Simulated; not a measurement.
# Ca4C2, PBE: a self-consistent calculation at fixed positions

Program: an electronic-structure code (development build), plane waves with its own PAW datasets. The cell is a known structure type with other elements put in, at an estimated volume. It was generated, and needn't be a real material.

## Input

Lengths are in Å, energies in eV and positions fractional. Keys for the starting density, mixing and convergence are left out.

```yaml
crystal:
  lattice:
    - [3.70005, 0.0, 0.0]
    - [0.0, 5.679268, 0.0]
    - [0.0, 0.0, 5.582453]
  atoms:
    - { symbol: Ca, position: [0.0, 0.347, 0.258] }
    - { symbol: Ca, position: [0.5, 0.153, 0.758] }
    - { symbol: Ca, position: [0.0, 0.653, 0.742] }
    - { symbol: Ca, position: [0.5, 0.847, 0.242] }
    - { symbol: C, position: [0.0, 0.0, 0.0] }
    - { symbol: C, position: [0.5, 0.5, 0.5] }
kpoints:
  mp_grid: { grid: [5, 3, 3], shift: [0.0, 0.5, 0.5] }
magnetization:
  spin_polarized: false
scf:
  occupations: { method: fermi_dirac }
  lower_state_search: "off"
hamiltonian:
  pseudopotentials: { kind: paw }
  xc: pbe
basis:
  ecutwfc: 420
```

## Result

- Free energy: -7766.5782 eV per cell, -1294.4297 eV per atom (its zero depends on the PAW datasets)
- Energy extrapolated to zero smearing: -7766.5459 eV per cell
- Valence electrons: 48
- k-points at the start of the run: 12
- Spin: not polarised

Electrons near each atom are the smooth valence density's integral over a sphere (radii in Å: Ca 1.40, C 1.06). The spheres may overlap, only waves up to 11 Å⁻¹ are summed, and the values aren't ionic charges.

| Atom | Electrons |
|---|---|
| Ca 1 | 8.70 |
| Ca 2 | 8.70 |
| Ca 3 | 8.70 |
| Ca 4 | 8.70 |
| C 5 | 3.60 |
| C 6 | 3.60 |

Long-wave Fourier components of the smooth valence density, as its integral over the cell times exp(-iG·r), in electrons:

| h k l | d, Å | Re | Im |
|---|---|---|---|
| 0 1 1 | 3.981 | 7.51 | 0.00 |
| 0 1 -1 | 3.981 | 7.51 | 0.00 |
| 1 1 0 | 3.100 | -8.06 | 0.00 |
| 1 -1 0 | 3.100 | -8.06 | 0.00 |
| 1 0 1 | 3.084 | 4.00 | 0.00 |
| 1 0 -1 | 3.084 | 4.00 | 0.00 |
| 0 2 0 | 2.840 | -2.87 | 0.00 |
| 0 0 2 | 2.791 | -16.8 | 0.00 |
| 1 1 1 | 2.710 | -17.0 | 0.00 |
| 1 1 -1 | 2.710 | 17.0 | 0.00 |
| 1 -1 1 | 2.710 | 17.0 | 0.00 |
| 1 -1 -1 | 2.710 | -17.0 | 0.00 |
| 0 2 1 | 2.531 | 18.2 | 0.00 |
| 0 2 -1 | 2.531 | -18.2 | 0.00 |

This state isn't known to be the ground state.
